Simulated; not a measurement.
# F6MoNa, RPBE with spin-orbit coupling: a self-consistent calculation at fixed positions

Program: an electronic-structure code (development build), plane waves with its own PAW datasets. The cell matches entry 1535938 of the Crystallography Open Database, at 0.988 times its volume per atom.

## Input

Lengths are in Å, energies in eV and positions fractional. Keys for the starting density, mixing and convergence are left out.

```yaml
crystal:
  lattice:
    - [0.0, 4.08067, 4.08067]
    - [4.08067, 0.0, 4.08067]
    - [4.08067, 4.08067, 0.0]
  atoms:
    - { symbol: F, position: [0.788, 0.212, 0.212] }
    - { symbol: F, position: [0.212, 0.788, 0.212] }
    - { symbol: F, position: [0.212, 0.788, 0.788] }
    - { symbol: F, position: [0.788, 0.212, 0.788] }
    - { symbol: F, position: [0.212, 0.212, 0.788] }
    - { symbol: F, position: [0.788, 0.788, 0.212] }
    - { symbol: Mo, position: [0.0, 0.0, 0.0], spin: 2, spin_axis: [-0.46144, 0.42338, 0.77963] }
    - { symbol: Na, position: [0.5, 0.5, 0.5] }
kpoints:
  mp_grid: { grid: [4, 4, 4], shift: [0.0, 0.0, 0.0] }
magnetization:
  noncollinear: true
  spin_orbit: true
scf:
  occupations: { method: fermi_dirac }
hamiltonian:
  pseudopotentials: { kind: paw_fr }
  xc: rpbe
basis:
  ecutwfc: 420
```

## Result

- Free energy: -11317.2452 eV per cell, -1414.6557 eV per atom (its zero depends on the PAW datasets)
- Energy extrapolated to zero smearing: -11317.1581 eV per cell
- Valence electrons: 65
- k-points at the start of the run: 36
- Spin: spinor wavefunctions
- Total spin moment of the cell: about (-0.5, 0.4, 0.8) μB

Electrons near each atom are the smooth valence density's integral over a sphere (radii in Å: F 0.96, Mo 1.40, Na 1.40). The spheres may overlap, only waves up to 11 Å⁻¹ are summed, and the values aren't ionic charges. The spin moments are the program's own, under a smooth weight round each atom that overlaps its neighbours', so an atom can show some of a neighbour's spin and they needn't add up to the total.

| Atom | Electrons | Spin moment (x, y, z), μB |
|---|---|---|
| F 1 | 6.88 | -0.06, 0.05, 0.09 |
| F 2 | 6.88 | -0.06, 0.05, 0.09 |
| F 3 | 6.88 | -0.06, 0.05, 0.09 |
| F 4 | 6.88 | -0.06, 0.05, 0.09 |
| F 5 | 6.88 | -0.06, 0.05, 0.09 |
| F 6 | 6.88 | -0.06, 0.05, 0.09 |
| Mo 7 | 16.39 | -0.30, 0.28, 0.51 |
| Na 8 | 8.28 | 0.00, 0.00, 0.00 |

Long-wave Fourier components of the smooth valence density, as its integral over the cell times exp(-iG·r), in electrons:

| h k l | d, Å | Re | Im |
|---|---|---|---|
| 0 0 1 | 4.712 | 11.8 | 0.00 |
| 0 1 0 | 4.712 | 11.8 | 0.00 |
| 1 0 0 | 4.712 | 11.8 | 0.00 |
| 1 1 1 | 4.712 | 11.8 | 0.00 |
| 0 1 1 | 4.081 | 30.6 | 0.00 |
| 1 0 1 | 4.081 | 30.6 | 0.00 |
| 1 1 0 | 4.081 | 30.6 | 0.00 |
| 0 1 -1 | 2.885 | 5.46 | 0.00 |
| 1 0 -1 | 2.885 | 5.46 | 0.00 |
| 1 1 2 | 2.885 | 5.46 | 0.00 |
| 1 2 1 | 2.885 | 5.46 | 0.00 |
| 1 -1 0 | 2.885 | 5.46 | 0.00 |
| 2 1 1 | 2.885 | 5.46 | 0.00 |
| 0 1 2 | 2.461 | -1.80 | 0.00 |

This state isn't known to be the ground state.
